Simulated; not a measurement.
# F3O3K2S2, r2SCAN: a self-consistent calculation at fixed positions

Program: an electronic-structure code (development build), plane waves with its own PAW datasets. The cell is a crystal's, with a point defect. It was generated, and needn't be a real material.

## Input

Lengths are in Å, energies in eV and positions fractional. Keys for the starting density, mixing and convergence are left out.

```yaml
crystal:
  lattice:
    - [7.241927, 0.040071, -0.034006]
    - [0.032594, 5.718506, 0.058141]
    - [-1.497217, 0.037387, 4.403643]
  atoms:
    - { symbol: F, position: [0.684879, 0.032064, 0.386024] }
    - { symbol: O, position: [0.309183, 0.538384, 0.628812] }
    - { symbol: O, position: [0.365576, 0.934856, 0.712303] }
    - { symbol: O, position: [0.651671, 0.458006, 0.311647] }
    - { symbol: K, position: [0.284928, 0.265989, 0.149185] }
    - { symbol: K, position: [0.707138, 0.793204, 0.89126] }
    - { symbol: F, position: [0.88845, 0.267785, 0.790687] }
    - { symbol: F, position: [0.123198, 0.73302, 0.207701] }
    - { symbol: S, position: [0.834151, 0.244848, 0.408197] }
    - { symbol: S, position: [0.180573, 0.783719, 0.569042] }
kpoints:
  mp_grid: { grid: [3, 3, 4], shift: [0.0, 0.0, 0.5] }
magnetization:
  spin_polarized: false
scf:
  occupations: { method: gaussian, width: 0.0176 }
  lower_state_search: "off"
hamiltonian:
  pseudopotentials: { kind: paw }
  xc: r2scan
total_charge: 1
basis:
  ecutwfc: 500
```

## Result

- Free energy: -9033.5187 eV per cell, -903.3519 eV per atom (its zero depends on the PAW datasets)
- Energy extrapolated to zero smearing: -9033.5187 eV per cell
- Valence electrons: 68
- k-points at the start of the run: 18
- Spin: not polarised

Electrons near each atom are the smooth valence density's integral over a sphere (radii in Å: F 0.96, O 0.95, K 1.40, S 1.32). The spheres may overlap, only waves up to 11 Å⁻¹ are summed, and the values aren't ionic charges.

| Atom | Electrons |
|---|---|
| F 1 | 6.77 |
| O 2 | 5.68 |
| O 3 | 5.77 |
| O 4 | 5.51 |
| K 5 | 7.80 |
| K 6 | 7.83 |
| F 7 | 6.71 |
| F 8 | 6.80 |
| S 9 | 6.30 |
| S 10 | 7.12 |

Long-wave Fourier components of the smooth valence density, as its integral over the cell times exp(-iG·r), in electrons:

| h k l | d, Å | Re | Im |
|---|---|---|---|
| 1 0 0 | 6.845 | -1.42 | 0.17 |
| 0 1 0 | 5.717 | 1.42 | 0.64 |
| 1 1 0 | 4.426 | 5.43 | 2.99 |
| 1 0 -1 | 4.411 | 1.23 | 0.31 |
| 0 0 1 | 4.396 | -5.78 | -1.34 |
| 1 -1 0 | 4.351 | -8.79 | 5.64 |
| 0 1 1 | 3.520 | -4.82 | 4.05 |
| 1 -1 -1 | 3.509 | 22.3 | 1.62 |
| 1 1 -1 | 3.477 | -24.4 | -1.36 |
| 0 1 -1 | 3.451 | 3.88 | -2.25 |
| 2 0 0 | 3.422 | -21.5 | -0.96 |
| 2 0 -1 | 3.267 | 20.8 | -2.13 |
| 1 0 1 | 3.248 | 3.69 | -0.64 |
| 2 1 0 | 2.959 | 13.9 | -0.41 |

This state isn't known to be the ground state.
